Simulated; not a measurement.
# Sr2SbMnO6, a composed functional: a self-consistent calculation at fixed positions

Program: an electronic-structure code (development build), plane waves with its own PAW datasets. The cell is strained, with displaced atoms. It was generated, and needn't be a real material.

## Input

Lengths are in Å, energies in eV and positions fractional. Keys for the starting density, mixing and convergence are left out.

```yaml
crystal:
  lattice:
    - [0.003038, 5.534181, 0.052394]
    - [5.66815, 0.003038, 0.028237]
    - [2.815055, 2.730499, -3.9851]
  atoms:
    - { symbol: Sr, position: [0.308715, 0.73918, 0.419574] }
    - { symbol: Sr, position: [0.688094, 0.234341, 0.511127] }
    - { symbol: Sb, position: [0.006161, 0.00628, 0.964822] }
    - { symbol: Mn, position: [0.572635, 0.501983, 0.988727] }
    - { symbol: O, position: [0.807752, 0.815136, 0.386538] }
    - { symbol: O, position: [0.278879, 0.220573, 0.490326] }
    - { symbol: O, position: [0.235417, 0.219786, 0.002035] }
    - { symbol: O, position: [0.266405, 0.791107, 0.962616] }
    - { symbol: O, position: [0.800642, 0.764069, 0.969404] }
    - { symbol: O, position: [0.742994, 0.282108, 0.001605] }
kpoints:
  mp_grid: { grid: [4, 4, 5], shift: [0.0, 0.0, 0.5] }
magnetization:
  spin_polarized: false
scf:
  occupations: { method: fermi_dirac }
  lower_state_search: "off"
hamiltonian:
  pseudopotentials: { kind: paw }
  xc: { exchange: { rpbe: 0.69, pbe: 0.31 }, correlation: pbesol }
basis:
  ecutwfc: 420
```

## Result

- Free energy: -20937.1137 eV per cell, -2093.7114 eV per atom (its zero depends on the PAW datasets)
- Energy extrapolated to zero smearing: -20936.9739 eV per cell
- Valence electrons: 86
- k-points at the start of the run: 42
- Spin: not polarised

Electrons near each atom are the smooth valence density's integral over a sphere (radii in Å: Sr 1.40, Sb 1.40, Mn 1.40, O 0.95). The spheres may overlap, only waves up to 11 Å⁻¹ are summed, and the values aren't ionic charges.

| Atom | Electrons |
|---|---|
| Sr 1 | 8.06 |
| Sr 2 | 8.16 |
| Sb 3 | 15.31 |
| Mn 4 | 15.89 |
| O 5 | 5.92 |
| O 6 | 5.78 |
| O 7 | 5.74 |
| O 8 | 5.79 |
| O 9 | 5.93 |
| O 10 | 5.94 |

Long-wave Fourier components of the smooth valence density, as the integral over the cell of the density times exp(-iG·r), in electrons:

| h k l | d, Å | Re | Im |
|---|---|---|---|
| 0 1 0 | 4.656 | 4.12 | -0.56 |
| 0 1 1 | 4.612 | 1.90 | 2.74 |
| 1 0 0 | 4.601 | -2.58 | 4.28 |
| 1 0 1 | 4.520 | 5.01 | 6.93 |
| 0 0 1 | 4.025 | 22.0 | -1.11 |
| 1 1 1 | 3.961 | 20.2 | -8.62 |
| 1 -1 0 | 3.958 | 20.0 | -9.59 |
| 1 1 0 | 2.853 | 17.9 | -3.10 |
| 0 2 1 | 2.834 | 17.7 | 7.50 |
| 1 -1 -1 | 2.831 | 15.7 | -7.10 |
| 1 -1 1 | 2.813 | 18.9 | -5.62 |
| 1 1 2 | 2.795 | 16.5 | -0.55 |
| 2 0 1 | 2.767 | 13.5 | -5.05 |
| 0 1 -1 | 2.435 | -5.04 | 0.86 |

This state isn't known to be the ground state. Spin polarisation was switched off, and a magnetic state may lie much lower.
